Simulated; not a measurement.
# SmRu2Si2, r2SCAN: a self-consistent calculation at fixed positions

Program: an electronic-structure code (development build), plane waves with its own PAW datasets. The cell is a known structure type with other elements put in, then strained and with its atoms displaced. It was generated, and needn't be a real material.

## Input

Lengths are in Å, energies in eV and positions fractional. Keys for the starting density, mixing and convergence are left out.

```yaml
crystal:
  lattice:
    - [-0.069064, 4.086337, -0.041907]
    - [4.123231, -0.069064, -0.00734]
    - [2.035684, 2.057739, -4.687129]
  atoms:
    - { symbol: Sm, position: [0.030798, 0.978008, 0.949991] }
    - { symbol: Ru, position: [0.788566, 0.289058, 0.494302] }
    - { symbol: Ru, position: [0.231646, 0.832757, 0.4737] }
    - { symbol: Si, position: [0.355296, 0.402761, 0.266289] }
    - { symbol: Si, position: [0.586097, 0.591372, 0.783442] }
kpoints:
  mp_grid: { grid: [5, 5, 4], shift: [0.0, 0.5, 0.5] }
magnetization:
  spin_polarized: false
scf:
  occupations: { method: cold, width: 0.0797 }
  lower_state_search: standard
hamiltonian:
  pseudopotentials: { kind: paw }
  xc: r2scan
basis:
  ecutwfc: 500
```

## Result

- Free energy: -21314.9903 eV per cell, -4262.9981 eV per atom (its zero depends on the PAW datasets)
- Energy extrapolated to zero smearing: -21314.9936 eV per cell
- Valence electrons: 56
- k-points at the start of the run: 50
- Spin: not polarised

Electrons near each atom are the smooth valence density's integral over a sphere (radii in Å: Sm 1.40, Ru 1.40, Si 1.40). The spheres may overlap, only waves up to 11 Å⁻¹ are summed, and the values aren't ionic charges.

| Atom | Electrons |
|---|---|
| Sm 1 | 13.88 |
| Ru 2 | 15.69 |
| Ru 3 | 15.65 |
| Si 4 | 4.71 |
| Si 5 | 3.95 |

Long-wave Fourier components of the smooth valence density, as its integral over the cell times exp(-iG·r), in electrons:

| h k l | d, Å | Re | Im |
|---|---|---|---|
| 0 0 1 | 4.662 | -14.0 | 1.08 |
| 0 1 1 | 3.775 | 5.67 | 5.44 |
| 1 0 1 | 3.770 | 2.27 | 1.00 |
| 0 1 0 | 3.764 | 10.3 | 0.23 |
| 1 0 0 | 3.712 | 11.7 | -2.77 |
| 1 -1 0 | 2.951 | -7.13 | -8.18 |
| 1 1 1 | 2.853 | -7.47 | 8.56 |
| 1 -1 1 | 2.507 | 20.9 | 5.92 |
| 1 0 2 | 2.498 | 11.9 | 3.54 |
| 0 1 2 | 2.486 | 5.98 | 4.63 |
| 1 -1 -1 | 2.480 | 20.4 | -0.86 |
| 0 1 -1 | 2.477 | 4.62 | 0.36 |
| 1 1 2 | 2.453 | 20.5 | -0.10 |
| 1 0 -1 | 2.449 | 4.81 | -2.84 |

This state isn't known to be the ground state.
